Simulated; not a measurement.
# NiMn3N, a composed functional: a self-consistent calculation at fixed positions

Program: an electronic-structure code (development build), plane waves with its own PAW datasets. The cell is strained, with displaced atoms. It was generated, and needn't be a real material.

## Input

Lengths are in Å, energies in eV and positions fractional. Keys for the starting density, mixing and convergence are left out.

```yaml
crystal:
  lattice:
    - [3.918453, -0.007432, 0.002876]
    - [-0.007432, 3.91387, -0.02236]
    - [0.002876, -0.02236, 3.934336]
  atoms:
    - { symbol: Ni, position: [0.993531, 0.957835, 0.993932] }
    - { symbol: Mn, position: [0.028288, 0.431825, 0.54939] }
    - { symbol: Mn, position: [0.487255, 0.011363, 0.458474] }
    - { symbol: Mn, position: [0.530201, 0.503783, 0.049754] }
    - { symbol: "N", position: [0.476097, 0.515885, 0.508115] }
kpoints:
  mp_grid: { grid: [5, 5, 5], shift: [0.5, 0.0, 0.0] }
magnetization:
  spin_polarized: false
scf:
  occupations: { method: fermi_dirac }
  lower_state_search: "off"
hamiltonian:
  pseudopotentials: { kind: paw }
  xc:
    exchange: { pbe: { weight: 1.0, kappa: 0.936, mu: 0.1105 } }
    correlation: lda
basis:
  ecutwfc: 420
```

## Result

- Free energy: -17866.0704 eV per cell, -3573.2141 eV per atom (its zero depends on the PAW datasets)
- Energy extrapolated to zero smearing: -17865.9204 eV per cell
- Valence electrons: 68
- k-points at the start of the run: 63
- Spin: not polarised

Electrons near each atom are the smooth valence density's integral over a sphere (radii in Å: Ni 1.38, Mn 1.40, N 1.02). The spheres may overlap, only waves up to 11 Å⁻¹ are summed, and the values aren't ionic charges.

| Atom | Electrons |
|---|---|
| Ni 1 | 17.47 |
| Mn 2 | 14.99 |
| Mn 3 | 14.90 |
| Mn 4 | 14.97 |
| N 5 | 5.19 |

Long-wave Fourier components of the smooth valence density, as the integral over the cell of the density times exp(-iG·r), in electrons:

| h k l | d, Å | Re | Im |
|---|---|---|---|
| 0 0 1 | 3.934 | -0.28 | -2.38 |
| 1 0 0 | 3.918 | -0.57 | -0.80 |
| 0 1 0 | 3.914 | -0.11 | -1.19 |
| 0 1 -1 | 2.791 | 4.33 | 9.90 |
| 1 0 1 | 2.778 | 8.07 | 14.2 |
| 1 -1 0 | 2.774 | 7.63 | 0.42 |
| 1 0 -1 | 2.774 | 6.22 | -3.65 |
| 1 1 0 | 2.764 | 5.73 | -0.53 |
| 0 1 1 | 2.759 | 6.30 | 6.02 |
| 1 -1 1 | 2.277 | 29.2 | -9.89 |
| 1 1 -1 | 2.269 | 32.3 | 6.00 |
| 1 -1 -1 | 2.258 | 33.3 | -5.87 |
| 1 1 1 | 2.254 | 32.0 | 1.35 |
| 0 0 2 | 1.967 | 30.6 | -4.38 |

This state isn't known to be the ground state. Spin polarisation was switched off, and a magnetic state may lie much lower.
